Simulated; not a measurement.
# S6N4O4, r2SCAN: a self-consistent calculation at fixed positions

Program: an electronic-structure code (development build), plane waves with its own PAW datasets. The cell matches entry 7221380 of the Crystallography Open Database, at 1.020 times its volume per atom.

## Input

Lengths are in Å, energies in eV and positions fractional. Keys for the starting density, mixing and convergence are left out.

```yaml
crystal:
  lattice:
    - [0.0, 4.547366, 0.0]
    - [8.217567, -2.273683, 0.0]
    - [0.848942, 0.0, -6.617857]
  atoms:
    - { symbol: S, position: [0.8785, 0.3076, 0.8684] }
    - { symbol: S, position: [0.5709, 0.6924, 0.6316] }
    - { symbol: S, position: [0.1215, 0.6924, 0.1316] }
    - { symbol: S, position: [0.4291, 0.3076, 0.3684] }
    - { symbol: "N", position: [0.7066, 0.1392, 0.8074] }
    - { symbol: "N", position: [0.5674, 0.8608, 0.6926] }
    - { symbol: "N", position: [0.2934, 0.8608, 0.1926] }
    - { symbol: "N", position: [0.4326, 0.1392, 0.3074] }
    - { symbol: O, position: [0.2139, 0.3454, 0.8766] }
    - { symbol: O, position: [0.8685, 0.6546, 0.6234] }
    - { symbol: O, position: [0.7861, 0.6546, 0.1234] }
    - { symbol: O, position: [0.1315, 0.3454, 0.3766] }
    - { symbol: S, position: [0.8795, 0.0, 0.75] }
    - { symbol: S, position: [0.1205, 0.0, 0.25] }
kpoints:
  mp_grid: { grid: [4, 3, 3], shift: [0.5, 0.5, 0.5] }
magnetization:
  spin_polarized: false
scf:
  occupations: { method: fermi_dirac }
  lower_state_search: "off"
hamiltonian:
  pseudopotentials: { kind: paw }
  xc: r2scan
basis:
  ecutwfc: 500
```

## Result

- Free energy: -9239.7837 eV per cell, -659.9845 eV per atom (its zero depends on the PAW datasets)
- Energy extrapolated to zero smearing: -9239.7836 eV per cell
- Valence electrons: 80
- k-points at the start of the run: 18
- Spin: not polarised

Electrons near each atom are the smooth valence density's integral over a sphere (radii in Å: S 1.32, N 1.02, O 0.95). The spheres may overlap, only waves up to 11 Å⁻¹ are summed, and the values aren't ionic charges.

| Atom | Electrons |
|---|---|
| S 1 | 7.07 |
| S 2 | 7.07 |
| S 3 | 7.07 |
| S 4 | 7.07 |
| N 5 | 5.25 |
| N 6 | 5.25 |
| N 7 | 5.25 |
| N 8 | 5.25 |
| O 9 | 5.85 |
| O 10 | 5.85 |
| O 11 | 5.85 |
| O 12 | 5.85 |
| S 13 | 6.03 |
| S 14 | 6.03 |

Long-wave Fourier components of the smooth valence density, as its integral over the cell times exp(-iG·r), in electrons:

| h k l | d, Å | Re | Im |
|---|---|---|---|
| 0 1 0 | 8.151 | 2.17 | 0.00 |
| 1 0 0 | 4.380 | 3.71 | 0.00 |
| 1 -1 0 | 4.380 | 3.71 | 0.00 |
| 0 2 0 | 4.075 | -13.6 | 0.00 |
| 1 0 1 | 3.711 | -12.3 | 0.00 |
| 1 -1 -1 | 3.711 | 12.3 | 0.00 |
| 1 0 -1 | 3.596 | 22.5 | 0.00 |
| 1 -1 1 | 3.596 | -22.5 | 0.00 |
| 1 1 0 | 3.487 | -14.4 | 0.00 |
| 1 -2 0 | 3.487 | -14.4 | 0.00 |
| 0 0 2 | 3.309 | -16.8 | 0.00 |
| 0 1 2 | 3.212 | 20.3 | 0.00 |
| 1 1 1 | 3.195 | 3.65 | 0.00 |
| 1 -2 -1 | 3.195 | -3.65 | 0.00 |

This state isn't known to be the ground state.
